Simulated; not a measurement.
# Sn2S2Ni3, r2SCAN: a self-consistent calculation at fixed positions

Program: an electronic-structure code (development build), plane waves with its own PAW datasets. The cell is disordered. It was generated, and needn't be a real material.

## Input

Lengths are in Å, energies in eV and positions fractional. Keys for the starting density, mixing and convergence are left out.

```yaml
crystal:
  lattice:
    - [4.098172, 0.183437, -0.465693]
    - [0.346617, 5.16816, 0.692076]
    - [0.847891, -0.450112, 5.308073]
  atoms:
    - { symbol: Sn, position: [0.034469, 0.602779, 0.477284] }
    - { symbol: S, position: [0.505326, 0.161419, 0.950893] }
    - { symbol: S, position: [0.512077, 0.806903, 0.251446] }
    - { symbol: Ni, position: [0.132868, 0.554002, 0.998348] }
    - { symbol: Ni, position: [0.516217, 0.777333, 0.713739] }
    - { symbol: Ni, position: [0.480908, 0.220342, 0.50011] }
    - { symbol: Sn, position: [0.997825, 0.108868, 0.219637] }
kpoints:
  mp_grid: { grid: [5, 4, 4], shift: [0.5, 0.0, 0.5] }
magnetization:
  spin_polarized: false
scf:
  occupations: { method: fermi_dirac }
  lower_state_search: "off"
hamiltonian:
  pseudopotentials: { kind: paw }
  xc: r2scan
basis:
  ecutwfc: 500
```

## Result

- Free energy: -31420.5637 eV per cell, -4488.6520 eV per atom (its zero depends on the PAW datasets)
- Energy extrapolated to zero smearing: -31420.4914 eV per cell
- Valence electrons: 94
- k-points at the start of the run: 40
- Spin: not polarised

Electrons near each atom are the smooth valence density's integral over a sphere (radii in Å: Sn 1.40, S 1.32, Ni 1.38). The spheres may overlap, only waves up to 11 Å⁻¹ are summed, and the values aren't ionic charges.

| Atom | Electrons |
|---|---|
| Sn 1 | 12.47 |
| S 2 | 5.49 |
| S 3 | 5.56 |
| Ni 4 | 17.51 |
| Ni 5 | 17.60 |
| Ni 6 | 17.60 |
| Sn 7 | 12.53 |

Long-wave Fourier components of the smooth valence density, as the integral over the cell of the density times exp(-iG·r), in electrons:

| h k l | d, Å | Re | Im |
|---|---|---|---|
| 0 0 1 | 5.381 | -8.57 | 0.11 |
| 0 1 0 | 5.194 | -5.90 | 5.49 |
| 1 0 0 | 4.107 | -7.79 | -13.3 |
| 0 1 1 | 3.844 | -22.1 | 1.96 |
| 0 1 -1 | 3.639 | 8.49 | 11.0 |
| 1 1 0 | 3.378 | -15.4 | 14.3 |
| 1 0 1 | 3.323 | 16.0 | -28.7 |
| 1 0 -1 | 3.210 | 18.4 | 14.0 |
| 1 -1 0 | 3.086 | -17.5 | 8.81 |
| 1 1 1 | 2.949 | 10.5 | -10.6 |
| 1 1 -1 | 2.780 | -1.06 | 5.73 |
| 0 0 2 | 2.691 | 14.0 | -4.93 |
| 1 -1 -1 | 2.683 | 2.04 | 23.6 |
| 1 -1 1 | 2.671 | -9.54 | 13.0 |

This state isn't known to be the ground state. Spin polarisation was switched off, and a magnetic state may lie much lower.
